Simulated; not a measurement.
# Lu2Fe2O6, PBE: a self-consistent calculation at fixed positions

Program: an electronic-structure code (development build), plane waves with its own PAW datasets. The cell is a known structure type with other elements put in, at an estimated volume. It was generated, and needn't be a real material.

## Input

Lengths are in Å, energies in eV and positions fractional. Keys for the starting density, mixing and convergence are left out.

```yaml
crystal:
  lattice:
    - [2.685638, 4.65166, 0.0]
    - [-2.685638, 4.65166, 0.0]
    - [0.0, -3.101103, 4.801394]
  atoms:
    - { symbol: Lu, position: [0.2105, 0.2105, 0.6315] }
    - { symbol: Lu, position: [0.7105, 0.7105, 0.1315] }
    - { symbol: Fe, position: [0.0, 0.0, 0.0] }
    - { symbol: Fe, position: [0.5, 0.5, 0.5] }
    - { symbol: O, position: [0.1205, 0.3997, 0.3135] }
    - { symbol: O, position: [0.7933, 0.1205, 0.3135] }
    - { symbol: O, position: [0.3997, 0.7933, 0.3135] }
    - { symbol: O, position: [0.2933, 0.8997, 0.8135] }
    - { symbol: O, position: [0.8997, 0.6205, 0.8135] }
    - { symbol: O, position: [0.6205, 0.2933, 0.8135] }
kpoints:
  mp_grid: { grid: [4, 4, 4], shift: [0.0, 0.0, 0.5] }
magnetization:
  spin_polarized: false
scf:
  occupations: { method: methfessel_paxton, width: 0.1052 }
  lower_state_search: "off"
hamiltonian:
  pseudopotentials: { kind: paw }
  xc: pbe
basis:
  ecutwfc: 420
```

## Result

- Free energy: -41836.0000 eV per cell, -4183.6000 eV per atom (its zero depends on the PAW datasets)
- Energy extrapolated to zero smearing: -41835.9960 eV per cell
- Valence electrons: 118
- k-points at the start of the run: 10
- Spin: not polarised

Electrons near each atom are the smooth valence density's integral over a sphere (radii in Å: Lu 1.40, Fe 1.40, O 0.95). The spheres may overlap, only waves up to 11 Å⁻¹ are summed, and the values aren't ionic charges.

| Atom | Electrons |
|---|---|
| Lu 1 | 23.30 |
| Lu 2 | 23.30 |
| Fe 3 | 15.65 |
| Fe 4 | 15.65 |
| O 5 | 5.68 |
| O 6 | 5.68 |
| O 7 | 5.68 |
| O 8 | 5.68 |
| O 9 | 5.68 |
| O 10 | 5.68 |

Long-wave Fourier components of the smooth valence density, as its integral over the cell times exp(-iG·r), in electrons:

| h k l | d, Å | Re | Im |
|---|---|---|---|
| 0 1 -1 | 3.908 | -6.66 | 21.6 |
| 1 0 -1 | 3.908 | -6.66 | 21.6 |
| 1 1 0 | 3.908 | -6.66 | -21.6 |
| 0 1 1 | 2.848 | 37.0 | 27.6 |
| 1 0 1 | 2.848 | 37.0 | 27.6 |
| 1 1 -2 | 2.848 | 37.0 | -27.6 |
| 1 2 -1 | 2.686 | 41.5 | 0.00 |
| 1 -1 0 | 2.686 | 41.5 | 0.00 |
| 2 1 -1 | 2.686 | 41.5 | 0.00 |
| 0 0 2 | 2.401 | 1.50 | -13.5 |
| 1 -1 1 | 2.344 | 16.8 | -7.09 |
| 1 -1 -1 | 2.344 | -16.8 | -7.09 |
| 1 2 0 | 2.344 | 16.8 | -7.09 |
| 1 2 -2 | 2.344 | -16.8 | -7.09 |

This state isn't known to be the ground state.
